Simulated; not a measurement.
# F6NaCrRb2, PBE +U: a self-consistent calculation at fixed positions

Program: an electronic-structure code (development build), plane waves with its own PAW datasets. The cell is a known structure type with other elements put in, at an estimated volume. It was generated, and needn't be a real material.

## Input

Lengths are in Å, energies in eV and positions fractional. Keys for the starting density, mixing and convergence are left out.

```yaml
crystal:
  lattice:
    - [0.0, 4.208675, 4.208675]
    - [4.208675, 0.0, 4.208675]
    - [4.208675, 4.208675, 0.0]
  atoms:
    - { symbol: F, position: [0.77, 0.23, 0.23] }
    - { symbol: F, position: [0.23, 0.77, 0.23] }
    - { symbol: F, position: [0.23, 0.77, 0.77] }
    - { symbol: F, position: [0.77, 0.23, 0.77] }
    - { symbol: F, position: [0.23, 0.23, 0.77] }
    - { symbol: F, position: [0.77, 0.77, 0.23] }
    - { symbol: Na, position: [0.5, 0.5, 0.5] }
    - { symbol: Cr, position: [0.0, 0.0, 0.0] }
    - { symbol: Rb, position: [0.25, 0.25, 0.25] }
    - { symbol: Rb, position: [0.75, 0.75, 0.75] }
kpoints:
  mp_grid: { grid: [4, 4, 4], shift: [0.0, 0.0, 0.0] }
magnetization:
  spin_polarized: true
scf:
  occupations: { method: methfessel_paxton, width: 0.0119 }
hamiltonian:
  pseudopotentials: { kind: paw }
  xc: pbe
  hubbard:
    projectors: all-electron-ortho-atomic
    sites: [{ species: Cr, l: d, u_eff: 3.93 }]
    double_counting: amf
basis:
  ecutwfc: 420
```

## Result

- Free energy: -16262.2363 eV per cell, -1626.2236 eV per atom (its zero depends on the PAW datasets)
- Energy extrapolated to zero smearing: -16262.2363 eV per cell
- Valence electrons: 83
- k-points at the start of the run: 36 (the crystal's symmetry wasn't imposed)
- Spin: collinear
- Total spin moment of the cell: about 1.0 μB

Electrons near each atom are the smooth valence density's integral over a sphere (radii in Å: F 0.96, Na 1.40, Cr 1.40, Rb 1.40). The spheres may overlap, only waves up to 11 Å⁻¹ are summed, and the values aren't ionic charges. The spin moments are the program's own, from other spheres that don't overlap.

| Atom | Electrons | Spin moment, μB |
|---|---|---|
| F 1 | 6.73 | 0.04 |
| F 2 | 6.73 | 0.00 |
| F 3 | 6.73 | 0.04 |
| F 4 | 6.73 | 0.00 |
| F 5 | 6.73 | 0.00 |
| F 6 | 6.73 | 0.00 |
| Na 7 | 8.45 | 0.00 |
| Cr 8 | 14.09 | 0.75 |
| Rb 9 | 7.47 | 0.00 |
| Rb 10 | 7.47 | 0.00 |

Eigenvalues of the Hubbard occupation matrices (spin up; spin down):

- Cr 8 3d: 0.10 0.21 0.23 0.98 0.98; 0.10 0.10 0.23 0.24 0.99

Long-wave Fourier components of the smooth valence density, as its integral over the cell times exp(-iG·r), in electrons:

| h k l | d, Å | Re | Im |
|---|---|---|---|
| 0 0 1 | 4.860 | 8.61 | 0.00 |
| 0 1 0 | 4.860 | 8.61 | 0.00 |
| 1 0 0 | 4.860 | 8.61 | 0.00 |
| 1 1 1 | 4.860 | 8.61 | 0.00 |
| 0 1 1 | 4.209 | 19.6 | 0.00 |
| 1 0 1 | 4.209 | 19.6 | 0.00 |
| 1 1 0 | 4.209 | 19.6 | 0.00 |
| 0 1 -1 | 2.976 | 13.7 | 0.00 |
| 1 0 -1 | 2.976 | 13.7 | 0.00 |
| 1 1 2 | 2.976 | 13.7 | 0.00 |
| 1 2 1 | 2.976 | 13.7 | 0.00 |
| 1 -1 0 | 2.976 | 13.7 | 0.00 |
| 2 1 1 | 2.976 | 13.7 | 0.00 |
| 0 1 2 | 2.538 | 0.84 | 0.00 |

This state isn't known to be the ground state.
